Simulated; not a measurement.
# Zn4P4Ca2, BLYP: a self-consistent calculation at fixed positions

Program: an electronic-structure code (development build), plane waves with its own PAW datasets. The cell is disordered. It was generated, and needn't be a real material.

## Input

Lengths are in Å, energies in eV and positions fractional. Keys for the starting density, mixing and convergence are left out.

```yaml
crystal:
  lattice:
    - [5.972878, -0.518555, -0.310892]
    - [1.290197, 5.685329, -0.645001]
    - [0.929801, -0.152445, 5.857166]
  atoms:
    - { symbol: Zn, position: [0.565587, 0.957404, 0.399096] }
    - { symbol: Zn, position: [0.291018, 0.762729, 0.654378] }
    - { symbol: Zn, position: [0.642105, 0.353774, 0.25676] }
    - { symbol: Zn, position: [0.505835, 0.696172, 0.030525] }
    - { symbol: P, position: [0.393874, 0.130035, 0.030439] }
    - { symbol: P, position: [0.25402, 0.291857, 0.500025] }
    - { symbol: P, position: [0.188066, 0.47623, 0.918657] }
    - { symbol: P, position: [0.018564, 0.128781, 0.823036] }
    - { symbol: Ca, position: [0.046248, 0.898852, 0.233676] }
    - { symbol: Ca, position: [0.838895, 0.599169, 0.630238] }
kpoints:
  mp_grid: { grid: [3, 3, 3], shift: [0.5, 0.0, 0.0] }
magnetization:
  spin_polarized: false
scf:
  occupations: { method: fermi_dirac }
  lower_state_search: "off"
hamiltonian:
  pseudopotentials: { kind: paw }
  xc: blyp
basis:
  ecutwfc: 420
```

## Result

- Free energy: -19997.3810 eV per cell, -1999.7381 eV per atom (its zero depends on the PAW datasets)
- Energy extrapolated to zero smearing: -19997.2970 eV per cell
- Valence electrons: 88
- k-points at the start of the run: 14
- Spin: not polarised

Electrons near each atom are the smooth valence density's integral over a sphere (radii in Å: Zn 1.40, P 1.39, Ca 1.40). The spheres may overlap, only waves up to 11 Å⁻¹ are summed, and the values aren't ionic charges.

| Atom | Electrons |
|---|---|
| Zn 1 | 11.37 |
| Zn 2 | 11.33 |
| Zn 3 | 11.22 |
| Zn 4 | 11.35 |
| P 5 | 4.47 |
| P 6 | 4.39 |
| P 7 | 4.61 |
| P 8 | 4.37 |
| Ca 9 | 8.52 |
| Ca 10 | 8.51 |

Long-wave Fourier components of the smooth valence density, as its integral over the cell times exp(-iG·r), in electrons:

| h k l | d, Å | Re | Im |
|---|---|---|---|
| 1 0 0 | 5.899 | -15.7 | -2.90 |
| 0 0 1 | 5.859 | -4.44 | -7.90 |
| 0 1 0 | 5.768 | 1.59 | 14.9 |
| 1 1 0 | 4.481 | 6.73 | -9.95 |
| 1 0 1 | 4.438 | 10.5 | 7.59 |
| 0 1 -1 | 4.371 | 4.33 | 7.15 |
| 1 0 -1 | 3.923 | -14.9 | -13.8 |
| 0 1 1 | 3.891 | -14.9 | -8.87 |
| 1 -1 0 | 3.841 | -7.39 | -2.36 |
| 1 1 1 | 3.565 | 15.4 | -11.7 |
| 1 1 -1 | 3.554 | 2.52 | 0.74 |
| 1 -1 1 | 3.472 | 3.61 | 2.70 |
| 1 -1 -1 | 3.003 | 18.8 | 9.75 |
| 2 0 0 | 2.949 | 6.30 | -8.86 |

This state isn't known to be the ground state.
